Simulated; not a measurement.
# CeCl3S, r2SCAN: a self-consistent calculation at fixed positions

Program: an electronic-structure code (development build), plane waves with its own PAW datasets. The system is an isolated atom, molecule or cluster in a periodic box.

## Input

Lengths are in Å, energies in eV and positions fractional. Keys for the starting density, mixing and convergence are left out.

```yaml
crystal:
  lattice:
    - [10.645832, 0.0, 0.0]
    - [0.0, 10.645832, 0.0]
    - [0.0, 0.0, 10.645832]
  atoms:
    - { symbol: Ce, position: [0.5, 0.5, 0.5] }
    - { symbol: Cl, position: [0.650681619, 0.650681619, 0.650681619] }
    - { symbol: Cl, position: [0.650681619, 0.349318381, 0.349318381] }
    - { symbol: Cl, position: [0.349318381, 0.650681619, 0.349318381] }
    - { symbol: S, position: [0.349838973, 0.349838973, 0.650161027] }
kpoints:
  mp_grid: { grid: [1, 1, 1], shift: [0.0, 0.0, 0.0] }
magnetization:
  spin_polarized: false
scf:
  occupations: { method: fermi_dirac }
  lower_state_search: standard
hamiltonian:
  pseudopotentials: { kind: paw }
  xc: r2scan
basis:
  ecutwfc: 500
```

## Result

- Free energy: -10751.2045 eV per cell, -2150.2409 eV per atom (its zero depends on the PAW datasets)
- Energy extrapolated to zero smearing: -10751.0786 eV per cell
- Valence electrons: 39
- k-points at the start of the run: 1
- Spin: not polarised

Electrons near each atom are the smooth valence density's integral over a sphere (radii in Å: Ce 1.40, Cl 1.28, S 1.32). The spheres may overlap, only waves up to 11 Å⁻¹ are summed, and the values aren't ionic charges.

| Atom | Electrons |
|---|---|
| Ce 1 | 9.07 |
| Cl 2 | 6.12 |
| Cl 3 | 6.12 |
| Cl 4 | 6.12 |
| S 5 | 4.93 |

Long-wave Fourier components of the smooth valence density, as its integral over the cell times exp(-iG·r), in electrons:

| h k l | d, Å | Re | Im |
|---|---|---|---|
| 0 0 1 | 10.646 | -25.6 | -0.93 |
| 0 1 0 | 10.646 | -25.6 | 0.93 |
| 1 0 0 | 10.646 | -25.6 | 0.93 |
| 0 1 1 | 7.528 | 17.2 | 0.00 |
| 0 1 -1 | 7.528 | 18.7 | -1.06 |
| 1 0 1 | 7.528 | 17.2 | 0.00 |
| 1 0 -1 | 7.528 | 18.7 | -1.06 |
| 1 1 0 | 7.528 | 18.7 | -1.06 |
| 1 -1 0 | 7.528 | 17.2 | 0.00 |
| 1 1 1 | 6.146 | -13.0 | -12.1 |
| 1 1 -1 | 6.146 | -14.8 | 13.2 |
| 1 -1 1 | 6.146 | -13.0 | 12.1 |
| 1 -1 -1 | 6.146 | -13.0 | -12.1 |
| 0 0 2 | 5.323 | 1.38 | 1.03 |

This state isn't known to be the ground state.
